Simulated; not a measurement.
# S3SeLi2Nb2, a composed functional: a self-consistent calculation at fixed positions

Program: an electronic-structure code (development build), plane waves with its own PAW datasets. The cell is a crystal's, with a point defect. It was generated, and needn't be a real material.

## Input

Lengths are in Å, energies in eV and positions fractional. Keys for the starting density, mixing and convergence are left out.

```yaml
crystal:
  lattice:
    - [1.704873, 3.014094, -0.010862]
    - [-1.647846, 2.981169, -0.011274]
    - [0.001595, -0.049495, 13.287247]
  atoms:
    - { symbol: S, position: [0.369023, 0.324993, 0.137099] }
    - { symbol: S, position: [0.62816, 0.66399, 0.628641] }
    - { symbol: S, position: [0.342404, 0.292327, 0.371537] }
    - { symbol: Se, position: [0.667128, 0.707107, 0.869263] }
    - { symbol: Li, position: [0.004238, 0.019495, 0.003215] }
    - { symbol: Li, position: [0.994136, 0.026157, 0.490134] }
    - { symbol: Nb, position: [0.012768, 0.024142, 0.256528] }
    - { symbol: Nb, position: [0.004359, 0.038983, 0.741205] }
kpoints:
  mp_grid: { grid: [6, 6, 2], shift: [0.0, 0.5, 0.5] }
magnetization:
  spin_polarized: false
scf:
  occupations: { method: fermi_dirac }
  lower_state_search: "off"
hamiltonian:
  pseudopotentials: { kind: paw }
  xc: { exchange: { b88: 0.12, pbe: 0.88 }, correlation: lyp }
basis:
  ecutwfc: 420
```

## Result

- Free energy: -17703.9257 eV per cell, -2212.9907 eV per atom (its zero depends on the PAW datasets)
- Energy extrapolated to zero smearing: -17703.9238 eV per cell
- Valence electrons: 66
- k-points at the start of the run: 36
- Spin: not polarised

Electrons near each atom are the smooth valence density's integral over a sphere (radii in Å: S 1.32, Se 1.40, Li 1.40, Nb 1.40). The spheres may overlap, only waves up to 11 Å⁻¹ are summed, and the values aren't ionic charges.

| Atom | Electrons |
|---|---|
| S 1 | 5.52 |
| S 2 | 5.62 |
| S 3 | 5.61 |
| Se 4 | 15.30 |
| Li 5 | 2.73 |
| Li 6 | 2.78 |
| Nb 7 | 11.46 |
| Nb 8 | 11.55 |

Long-wave Fourier components of the smooth valence density, as its integral over the cell times exp(-iG·r), in electrons:

| h k l | d, Å | Re | Im |
|---|---|---|---|
| 0 0 1 | 13.287 | 5.24 | 6.85 |
| 0 0 2 | 6.644 | -19.4 | 9.45 |
| 0 0 3 | 4.429 | -4.87 | 5.58 |
| 0 0 4 | 3.322 | -2.15 | 0.03 |
| 1 1 0 | 2.997 | 5.70 | -9.73 |
| 1 0 0 | 2.950 | 6.56 | 6.48 |
| 1 1 -1 | 2.928 | -15.5 | 1.19 |
| 1 1 1 | 2.919 | 6.08 | -7.44 |
| 0 1 0 | 2.902 | 10.4 | 4.70 |
| 1 0 -1 | 2.882 | 8.06 | 8.23 |
| 1 0 1 | 2.878 | -14.4 | 2.25 |
| 0 1 -1 | 2.837 | 9.74 | 7.86 |
| 0 1 1 | 2.833 | -13.5 | 3.96 |
| 1 1 -2 | 2.740 | -13.0 | 10.2 |

This state isn't known to be the ground state.
